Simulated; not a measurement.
# TiCs2Cl6, PBE with spin-orbit coupling: a self-consistent calculation at fixed positions

Program: an electronic-structure code (development build), plane waves with its own PAW datasets. The cell is strained, with displaced atoms. It was generated, and needn't be a real material.

## Input

Lengths are in Å, energies in eV and positions fractional. Keys for the starting density, mixing and convergence are left out.

```yaml
crystal:
  lattice:
    - [-0.034621, 5.021322, 5.016914]
    - [5.010916, -0.044276, 5.026569]
    - [4.999395, 5.019457, -0.032756]
  atoms:
    - { symbol: Ti, position: [0.983925, 0.028267, 0.955486] }
    - { symbol: Cs, position: [0.213314, 0.285044, 0.232993] }
    - { symbol: Cs, position: [0.759794, 0.731556, 0.771263] }
    - { symbol: Cl, position: [0.782415, 0.282921, 0.164567] }
    - { symbol: Cl, position: [0.278731, 0.716434, 0.230583] }
    - { symbol: Cl, position: [0.194027, 0.787589, 0.744971] }
    - { symbol: Cl, position: [0.759007, 0.234201, 0.755359] }
    - { symbol: Cl, position: [0.252182, 0.211202, 0.747552] }
    - { symbol: Cl, position: [0.733369, 0.77918, 0.234575] }
kpoints:
  mp_grid: { grid: [3, 3, 3], shift: [0.0, 0.0, 0.5] }
magnetization:
  noncollinear: true
  spin_orbit: true
scf:
  occupations: { method: fermi_dirac, width: 0.025 }
hamiltonian:
  pseudopotentials: { kind: paw_fr }
  xc: pbe
basis:
  ecutwfc: 420
```

## Result

- Free energy: -20342.2863 eV per cell, -2260.2540 eV per atom (its zero depends on the PAW datasets)
- Energy extrapolated to zero smearing: -20342.2863 eV per cell
- Valence electrons: 72
- k-points at the start of the run: 14
- Spin: spinor wavefunctions, with every site's spin moment under 0.01 μB

Electrons near each atom are the smooth valence density's integral over a sphere (radii in Å: Ti 1.40, Cs 1.40, Cl 1.28). The spheres may overlap, only waves up to 11 Å⁻¹ are summed, and the values aren't ionic charges.

| Atom | Electrons |
|---|---|
| Ti 1 | 11.13 |
| Cs 2 | 6.70 |
| Cs 3 | 6.72 |
| Cl 4 | 6.25 |
| Cl 5 | 6.18 |
| Cl 6 | 6.26 |
| Cl 7 | 6.30 |
| Cl 8 | 6.24 |
| Cl 9 | 6.19 |

Long-wave Fourier components of the smooth valence density, as the integral over the cell of the density times exp(-iG·r), in electrons:

| h k l | d, Å | Re | Im |
|---|---|---|---|
| 0 1 0 | 5.838 | 9.73 | -1.50 |
| 1 0 0 | 5.824 | 13.7 | 1.36 |
| 0 0 1 | 5.820 | 15.4 | 3.42 |
| 1 1 1 | 5.770 | 10.6 | 2.08 |
| 1 0 1 | 5.042 | 7.83 | 8.63 |
| 1 1 0 | 5.038 | 8.54 | -3.11 |
| 0 1 1 | 5.022 | 8.85 | 4.20 |
| 0 1 -1 | 3.579 | 5.31 | -8.77 |
| 1 -1 0 | 3.575 | 7.46 | 3.39 |
| 1 0 -1 | 3.565 | 8.48 | -0.43 |
| 2 1 1 | 3.549 | 6.30 | 3.78 |
| 1 2 1 | 3.549 | 7.65 | 1.37 |
| 1 1 2 | 3.542 | 7.25 | 0.96 |
| 1 -1 1 | 3.053 | 11.4 | 4.59 |

This state isn't known to be the ground state.
